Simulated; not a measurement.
# Fe2Ni4SeS7, PBE: a self-consistent calculation at fixed positions

Program: an electronic-structure code (development build), plane waves with its own PAW datasets. The cell is a crystal's, with a point defect. It was generated, and needn't be a real material.

## Input

Lengths are in Å, energies in eV and positions fractional. Keys for the starting density, mixing and convergence are left out.

```yaml
crystal:
  lattice:
    - [-0.060205, 4.724957, 4.820587]
    - [4.593598, 0.081833, 4.678548]
    - [4.599669, 4.588988, 0.075763]
  atoms:
    - { symbol: Fe, position: [0.105805, 0.127991, 0.134236] }
    - { symbol: Fe, position: [0.878612, 0.883852, 0.860542] }
    - { symbol: Ni, position: [0.527379, 0.482496, 0.492541] }
    - { symbol: Ni, position: [0.036016, 0.504348, 0.431087] }
    - { symbol: Ni, position: [0.500797, 0.516175, 0.020786] }
    - { symbol: Ni, position: [0.493276, 0.982925, 0.535562] }
    - { symbol: Se, position: [0.251302, 0.267201, 0.256688] }
    - { symbol: S, position: [0.290634, 0.756903, 0.699879] }
    - { symbol: S, position: [0.204577, 0.243607, 0.774717] }
    - { symbol: S, position: [0.761227, 0.297532, 0.687336] }
    - { symbol: S, position: [0.70041, 0.289798, 0.211438] }
    - { symbol: S, position: [0.71953, 0.753125, 0.752044] }
    - { symbol: S, position: [0.297413, 0.718098, 0.230182] }
    - { symbol: S, position: [0.716768, 0.773731, 0.26615] }
kpoints:
  mp_grid: { grid: [4, 4, 4], shift: [0.5, 0.5, 0.5] }
magnetization:
  spin_polarized: false
scf:
  occupations: { method: fermi_dirac }
  lower_state_search: "off"
hamiltonian:
  pseudopotentials: { kind: paw }
  xc: pbe
basis:
  ecutwfc: 420
```

## Result

- Free energy: -44102.1082 eV per cell, -3150.1506 eV per atom (its zero depends on the PAW datasets)
- Energy extrapolated to zero smearing: -44101.9641 eV per cell
- Valence electrons: 162
- k-points at the start of the run: 32
- Spin: not polarised

Electrons near each atom are the smooth valence density's integral over a sphere (radii in Å: Fe 1.40, Ni 1.38, Se 1.40, S 1.32). The spheres may overlap, only waves up to 11 Å⁻¹ are summed, and the values aren't ionic charges.

| Atom | Electrons |
|---|---|
| Fe 1 | 16.58 |
| Fe 2 | 16.11 |
| Ni 3 | 18.40 |
| Ni 4 | 18.55 |
| Ni 5 | 19.21 |
| Ni 6 | 18.55 |
| Se 7 | 15.86 |
| S 8 | 5.62 |
| S 9 | 5.70 |
| S 10 | 5.67 |
| S 11 | 6.12 |
| S 12 | 5.69 |
| S 13 | 5.94 |
| S 14 | 5.55 |

Long-wave Fourier components of the smooth valence density, as its integral over the cell times exp(-iG·r), in electrons:

| h k l | d, Å | Re | Im |
|---|---|---|---|
| 1 0 0 | 5.500 | -15.6 | -9.64 |
| 1 1 1 | 5.405 | 17.2 | 7.02 |
| 0 0 1 | 5.290 | -13.9 | -15.5 |
| 0 1 0 | 5.282 | -15.7 | -7.74 |
| 1 1 0 | 4.707 | -6.27 | -4.73 |
| 0 1 1 | 4.626 | -11.6 | 15.4 |
| 1 0 1 | 4.612 | -9.41 | -3.19 |
| 2 1 1 | 3.374 | -15.9 | -2.04 |
| 1 0 -1 | 3.322 | 34.9 | 5.96 |
| 1 -1 0 | 3.285 | 32.5 | 6.55 |
| 1 2 1 | 3.277 | -15.0 | 1.72 |
| 1 1 2 | 3.248 | -12.5 | -16.1 |
| 0 1 -1 | 3.220 | 31.6 | -13.7 |
| 2 1 0 | 2.880 | -38.7 | 20.5 |

This state isn't known to be the ground state.
